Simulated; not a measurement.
# Si4N6Na2, r2SCAN: a self-consistent calculation at fixed positions

Program: an electronic-structure code (development build), plane waves with its own PAW datasets. The cell is disordered. It was generated, and needn't be a real material.

## Input

Lengths are in Å, energies in eV and positions fractional. Keys for the starting density, mixing and convergence are left out.

```yaml
crystal:
  lattice:
    - [4.275168, 0.55088, 0.022157]
    - [0.524992, 5.852639, -0.300913]
    - [-1.016523, -0.071999, 5.307299]
  atoms:
    - { symbol: Si, position: [0.153424, 0.69389, 0.697407] }
    - { symbol: Si, position: [0.280349, 0.040285, 0.946766] }
    - { symbol: Si, position: [0.657975, 0.607458, 0.519016] }
    - { symbol: Si, position: [0.516269, 0.670368, 0.077875] }
    - { symbol: "N", position: [0.609055, 0.337917, 0.927328] }
    - { symbol: "N", position: [0.910724, 0.545344, 0.909953] }
    - { symbol: "N", position: [0.208868, 0.343359, 0.763845] }
    - { symbol: "N", position: [0.968164, 0.006028, 0.177592] }
    - { symbol: "N", position: [0.740851, 0.879253, 0.911987] }
    - { symbol: "N", position: [0.208974, 0.762388, 0.345114] }
    - { symbol: Na, position: [0.77976, 0.104709, 0.571842] }
    - { symbol: Na, position: [0.141819, 0.365794, 0.303436] }
kpoints:
  mp_grid: { grid: [4, 3, 4], shift: [0.0, 0.5, 0.5] }
magnetization:
  spin_polarized: false
scf:
  occupations: { method: fermi_dirac }
  lower_state_search: "off"
hamiltonian:
  pseudopotentials: { kind: paw }
  xc: r2scan
basis:
  ecutwfc: 500
```

## Result

- Free energy: -7826.6149 eV per cell, -652.2179 eV per atom (its zero depends on the PAW datasets)
- Energy extrapolated to zero smearing: -7826.5599 eV per cell
- Valence electrons: 64
- k-points at the start of the run: 24
- Spin: not polarised

Electrons near each atom are the smooth valence density's integral over a sphere (radii in Å: Si 1.40, N 1.02, Na 1.40). The spheres may overlap, only waves up to 11 Å⁻¹ are summed, and the values aren't ionic charges.

| Atom | Electrons |
|---|---|
| Si 1 | 4.13 |
| Si 2 | 3.77 |
| Si 3 | 3.71 |
| Si 4 | 4.06 |
| N 5 | 4.62 |
| N 6 | 4.78 |
| N 7 | 4.76 |
| N 8 | 4.62 |
| N 9 | 4.74 |
| N 10 | 4.78 |
| Na 11 | 8.55 |
| Na 12 | 8.60 |

Long-wave Fourier components of the smooth valence density, as the integral over the cell of the density times exp(-iG·r), in electrons:

| h k l | d, Å | Re | Im |
|---|---|---|---|
| 0 1 0 | 5.741 | -1.90 | -3.70 |
| 0 0 1 | 5.308 | 2.69 | 1.79 |
| 1 0 0 | 4.148 | 9.89 | 1.62 |
| 0 1 -1 | 3.983 | -3.96 | 2.61 |
| 0 1 1 | 3.817 | -0.62 | 2.92 |
| 1 1 0 | 3.746 | 0.23 | 7.10 |
| 1 0 -1 | 3.578 | 6.52 | 7.48 |
| 1 1 -1 | 3.362 | -1.22 | -1.15 |
| 1 -1 0 | 3.076 | 0.34 | 10.7 |
| 1 0 1 | 3.027 | -11.5 | -2.69 |
| 0 2 0 | 2.870 | 0.86 | 4.95 |
| 1 1 1 | 2.828 | -8.26 | -4.10 |
| 1 -1 -1 | 2.790 | 1.49 | -7.24 |
| 0 0 2 | 2.654 | -1.60 | 6.85 |

This state isn't known to be the ground state.
